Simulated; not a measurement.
# Rb2Lu2S2, r2SCAN: a self-consistent calculation at fixed positions

Program: an electronic-structure code (development build), plane waves with its own PAW datasets. The cell is a known structure type with other elements put in, at an estimated volume. It was generated, and needn't be a real material.

## Input

Lengths are in Å, energies in eV and positions fractional. Keys for the starting density, mixing and convergence are left out.

```yaml
crystal:
  lattice:
    - [4.73554, 0.0, 0.0]
    - [0.0, 4.73554, 0.0]
    - [0.0, 0.0, 7.622646]
  atoms:
    - { symbol: Rb, position: [0.0, 0.5, 0.6493] }
    - { symbol: Rb, position: [0.5, 0.0, 0.3507] }
    - { symbol: Lu, position: [0.0, 0.0, 0.0] }
    - { symbol: Lu, position: [0.5, 0.5, 0.0] }
    - { symbol: S, position: [0.0, 0.5, 0.2056] }
    - { symbol: S, position: [0.5, 0.0, 0.7944] }
kpoints:
  mp_grid: { grid: [4, 4, 3], shift: [0.0, 0.0, 0.5] }
magnetization:
  spin_polarized: false
scf:
  occupations: { method: gaussian, width: 0.105 }
  lower_state_search: "off"
hamiltonian:
  pseudopotentials: { kind: paw }
  xc: r2scan
basis:
  ecutwfc: 500
```

## Result

- Free energy: -37859.1574 eV per cell, -6309.8596 eV per atom (its zero depends on the PAW datasets)
- Energy extrapolated to zero smearing: -37859.1394 eV per cell
- Valence electrons: 80
- k-points at the start of the run: 12
- Spin: not polarised

Electrons near each atom are the smooth valence density's integral over a sphere (radii in Å: Rb 1.40, Lu 1.40, S 1.32). The spheres may overlap, only waves up to 11 Å⁻¹ are summed, and the values aren't ionic charges.

| Atom | Electrons |
|---|---|
| Rb 1 | 7.52 |
| Rb 2 | 7.52 |
| Lu 3 | 22.94 |
| Lu 4 | 22.94 |
| S 5 | 5.32 |
| S 6 | 5.32 |

Long-wave Fourier components of the smooth valence density, as its integral over the cell times exp(-iG·r), in electrons:

| h k l | d, Å | Re | Im |
|---|---|---|---|
| 0 0 1 | 7.623 | 40.4 | 0.00 |
| 0 1 1 | 4.022 | 0.00 | -1.57 |
| 0 1 -1 | 4.022 | 0.00 | 1.57 |
| 1 0 1 | 4.022 | 0.00 | 1.57 |
| 1 0 -1 | 4.022 | 0.00 | -1.57 |
| 0 0 2 | 3.811 | 29.4 | 0.00 |
| 1 1 0 | 3.349 | 20.4 | 0.00 |
| 1 -1 0 | 3.349 | 20.4 | 0.00 |
| 1 1 1 | 3.066 | 38.4 | 0.00 |
| 1 1 -1 | 3.066 | 38.4 | 0.00 |
| 1 -1 1 | 3.066 | 38.4 | 0.00 |
| 1 -1 -1 | 3.066 | 38.4 | 0.00 |
| 0 1 2 | 2.969 | 0.00 | 10.4 |
| 0 1 -2 | 2.969 | 0.00 | -10.4 |

This state isn't known to be the ground state.
